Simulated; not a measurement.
# Sn2Ni2Re2, a composed functional: a self-consistent calculation at fixed positions

Program: an electronic-structure code (development build), plane waves with its own PAW datasets. The cell is a known structure type with other elements put in, then strained and with its atoms displaced. It was generated, and needn't be a real material.

## Input

Lengths are in Å, energies in eV and positions fractional. Keys for the starting density, mixing and convergence are left out.

```yaml
crystal:
  lattice:
    - [2.095363, 3.623847, 0.053023]
    - [-2.122129, 3.6393, 0.017901]
    - [0.044397, 0.051762, 5.448191]
  atoms:
    - { symbol: Sn, position: [0.303524, 0.344204, 0.243138] }
    - { symbol: Sn, position: [0.664661, 0.672202, 0.741443] }
    - { symbol: Ni, position: [0.328234, 0.357237, 0.780055] }
    - { symbol: Ni, position: [0.63952, 0.674177, 0.249283] }
    - { symbol: Re, position: [0.030195, 0.990539, 0.996947] }
    - { symbol: Re, position: [0.007372, 0.979759, 0.483528] }
kpoints:
  mp_grid: { grid: [3, 3, 2], shift: [0, 0, 0] }
magnetization:
  spin_polarized: false
scf:
  occupations: { method: fermi_dirac, width: 0.014 }
hamiltonian:
  pseudopotentials: { kind: paw }
  xc:
    exchange: pbe
    correlation: pbe
    exx: { coeff: 0.116, omega: 0.118 }
basis:
  ecutwfc: 420
```

## Result

The hybrid ran on the mesh above. Its free energy and density were then corrected to a 5×5×4 mesh, by adding the change that a PBE run showed between the two meshes.

- Free energy: -45464.2938 eV per cell, -7577.3823 eV per atom (its zero depends on the PAW datasets)
- Valence electrons: 94
- k-points at the start of the run: 10
- Spin: not polarised

Electrons near each atom are the smooth valence density's integral over a sphere (radii in Å: Sn 1.40, Ni 1.38, Re 1.40). The spheres may overlap, only waves up to 11 Å⁻¹ are summed, and the values aren't ionic charges.

| Atom | Electrons |
|---|---|
| Sn 1 | 12.90 |
| Sn 2 | 12.81 |
| Ni 3 | 18.26 |
| Ni 4 | 18.28 |
| Re 5 | 13.91 |
| Re 6 | 13.84 |

Long-wave Fourier components of the smooth valence density, as its integral over the cell times exp(-iG·r), in electrons:

| h k l | d, Å | Re | Im |
|---|---|---|---|
| 0 0 1 | 5.447 | 3.10 | -1.35 |
| 0 1 0 | 3.659 | -6.14 | 3.98 |
| 1 0 0 | 3.635 | -4.91 | -4.83 |
| 1 1 0 | 3.631 | -2.60 | -1.04 |
| 1 0 1 | 3.057 | 6.35 | -3.97 |
| 1 1 1 | 3.049 | -12.4 | 1.18 |
| 0 1 -1 | 3.044 | -10.3 | -1.12 |
| 0 1 1 | 3.031 | 7.27 | -5.34 |
| 1 1 -1 | 2.995 | 10.4 | 1.23 |
| 1 0 -1 | 2.990 | -8.92 | -4.36 |
| 0 0 2 | 2.723 | -25.5 | 5.08 |
| 1 0 2 | 2.205 | 31.7 | -0.32 |
| 1 1 2 | 2.199 | 21.5 | 1.13 |
| 0 1 -2 | 2.189 | 24.9 | -0.44 |

This state isn't known to be the ground state.
